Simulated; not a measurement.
# Ag2S4Al2, r2SCAN: a self-consistent calculation at fixed positions

Program: an electronic-structure code (development build), plane waves with its own PAW datasets. The cell is a known structure type with other elements put in, then strained and with its atoms displaced. It was generated, and needn't be a real material.

## Input

Lengths are in Å, energies in eV and positions fractional. Keys for the starting density, mixing and convergence are left out.

```yaml
crystal:
  lattice:
    - [0.06737, 5.839369, 0.078738]
    - [5.816994, 0.06737, -0.039532]
    - [2.977858, 2.882312, -5.052059]
  atoms:
    - { symbol: Ag, position: [0.996119, 0.020127, 0.021783] }
    - { symbol: Ag, position: [0.759541, 0.272958, 0.491828] }
    - { symbol: S, position: [0.393959, 0.38697, 0.744558] }
    - { symbol: S, position: [0.605815, 0.144739, 0.234717] }
    - { symbol: S, position: [0.850481, 0.837104, 0.74743] }
    - { symbol: S, position: [0.162131, 0.640143, 0.22329] }
    - { symbol: Al, position: [0.461342, 0.490231, 0.013857] }
    - { symbol: Al, position: [0.227424, 0.741791, 0.490304] }
kpoints:
  mp_grid: { grid: [4, 4, 4], shift: [0.0, 0.5, 0.5] }
magnetization:
  spin_polarized: false
scf:
  occupations: { method: methfessel_paxton, width: 0.1915 }
  lower_state_search: "off"
hamiltonian:
  pseudopotentials: { kind: paw }
  xc: r2scan
basis:
  ecutwfc: 500
```

## Result

- Free energy: -19918.2347 eV per cell, -2489.7793 eV per atom (its zero depends on the PAW datasets)
- Energy extrapolated to zero smearing: -19918.2347 eV per cell
- Valence electrons: 68
- k-points at the start of the run: 32
- Spin: not polarised

Electrons near each atom are the smooth valence density's integral over a sphere (radii in Å: Ag 1.40, S 1.32, Al 1.40). The spheres may overlap, only waves up to 11 Å⁻¹ are summed, and the values aren't ionic charges.

| Atom | Electrons |
|---|---|
| Ag 1 | 18.14 |
| Ag 2 | 18.16 |
| S 3 | 5.51 |
| S 4 | 5.46 |
| S 5 | 5.40 |
| S 6 | 5.62 |
| Al 7 | 2.44 |
| Al 8 | 2.03 |

Long-wave Fourier components of the smooth valence density, as the integral over the cell of the density times exp(-iG·r), in electrons:

| h k l | d, Å | Re | Im |
|---|---|---|---|
| 1 0 0 | 5.120 | 13.8 | 14.6 |
| 0 1 1 | 5.076 | 14.6 | 9.73 |
| 0 0 1 | 5.070 | 0.86 | -3.13 |
| 0 1 0 | 5.014 | 11.0 | -15.8 |
| 1 0 1 | 4.999 | 12.4 | -16.7 |
| 1 1 1 | 4.169 | 0.11 | -2.53 |
| 1 -1 0 | 4.072 | 0.07 | 0.15 |
| 1 1 0 | 3.235 | 27.7 | 7.76 |
| 1 -1 -1 | 3.221 | 26.1 | -7.37 |
| 1 1 2 | 3.205 | 27.9 | -17.5 |
| 1 -1 1 | 3.130 | 26.1 | 13.3 |
| 1 0 -1 | 2.961 | 11.8 | -10.7 |
| 0 1 2 | 2.941 | 11.5 | -17.1 |
| 2 0 1 | 2.918 | 15.8 | -2.07 |

This state isn't known to be the ground state.
